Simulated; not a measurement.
# SnMnRu2, PBE: a self-consistent calculation at fixed positions

Program: an electronic-structure code (development build), plane waves with its own PAW datasets. The cell is a known structure type with other elements put in, at an estimated volume. It was generated, and needn't be a real material.

## Input

Lengths are in Å, energies in eV and positions fractional. Keys for the starting density, mixing and convergence are left out.

```yaml
crystal:
  lattice:
    - [0.0, 3.153582, 3.153582]
    - [3.153582, 0.0, 3.153582]
    - [3.153582, 3.153582, 0.0]
  atoms:
    - { symbol: Sn, position: [0.5, 0.5, 0.5] }
    - { symbol: Mn, position: [0.0, 0.0, 0.0] }
    - { symbol: Ru, position: [0.25, 0.25, 0.25] }
    - { symbol: Ru, position: [0.75, 0.75, 0.75] }
kpoints:
  mp_grid: { grid: [5, 5, 5], shift: [0.0, 0.0, 0.0] }
magnetization:
  spin_polarized: false
scf:
  occupations: { method: fermi_dirac, width: 0.0437 }
  lower_state_search: "off"
hamiltonian:
  pseudopotentials: { kind: paw }
  xc: pbe
basis:
  ecutwfc: 420
```

## Result

- Free energy: -21679.3088 eV per cell, -5419.8272 eV per atom (its zero depends on the PAW datasets)
- Energy extrapolated to zero smearing: -21679.2741 eV per cell
- Valence electrons: 61
- k-points at the start of the run: 10
- Spin: not polarised

Electrons near each atom are the smooth valence density's integral over a sphere (radii in Å: Sn 1.40, Mn 1.40, Ru 1.40). The spheres may overlap, only waves up to 11 Å⁻¹ are summed, and the values aren't ionic charges.

| Atom | Electrons |
|---|---|
| Sn 1 | 12.54 |
| Mn 2 | 14.45 |
| Ru 3 | 15.11 |
| Ru 4 | 15.11 |

Long-wave Fourier components of the smooth valence density, as its integral over the cell times exp(-iG·r), in electrons:

| h k l | d, Å | Re | Im |
|---|---|---|---|
| 0 0 1 | 3.641 | 2.10 | 0.00 |
| 0 1 0 | 3.641 | 2.10 | 0.00 |
| 1 0 0 | 3.641 | 2.10 | 0.00 |
| 1 1 1 | 3.641 | 2.10 | 0.00 |
| 0 1 1 | 3.154 | -0.97 | 0.00 |
| 1 0 1 | 3.154 | -0.97 | 0.00 |
| 1 1 0 | 3.154 | -0.97 | 0.00 |
| 1 1 2 | 2.230 | 27.9 | 0.00 |
| 1 -1 0 | 2.230 | 27.9 | 0.00 |
| 0 1 -1 | 2.230 | 27.9 | 0.00 |
| 1 0 -1 | 2.230 | 27.9 | 0.00 |
| 1 2 1 | 2.230 | 27.9 | 0.00 |
| 2 1 1 | 2.230 | 27.9 | 0.00 |
| 1 -1 1 | 1.902 | 2.20 | 0.00 |

This state isn't known to be the ground state.
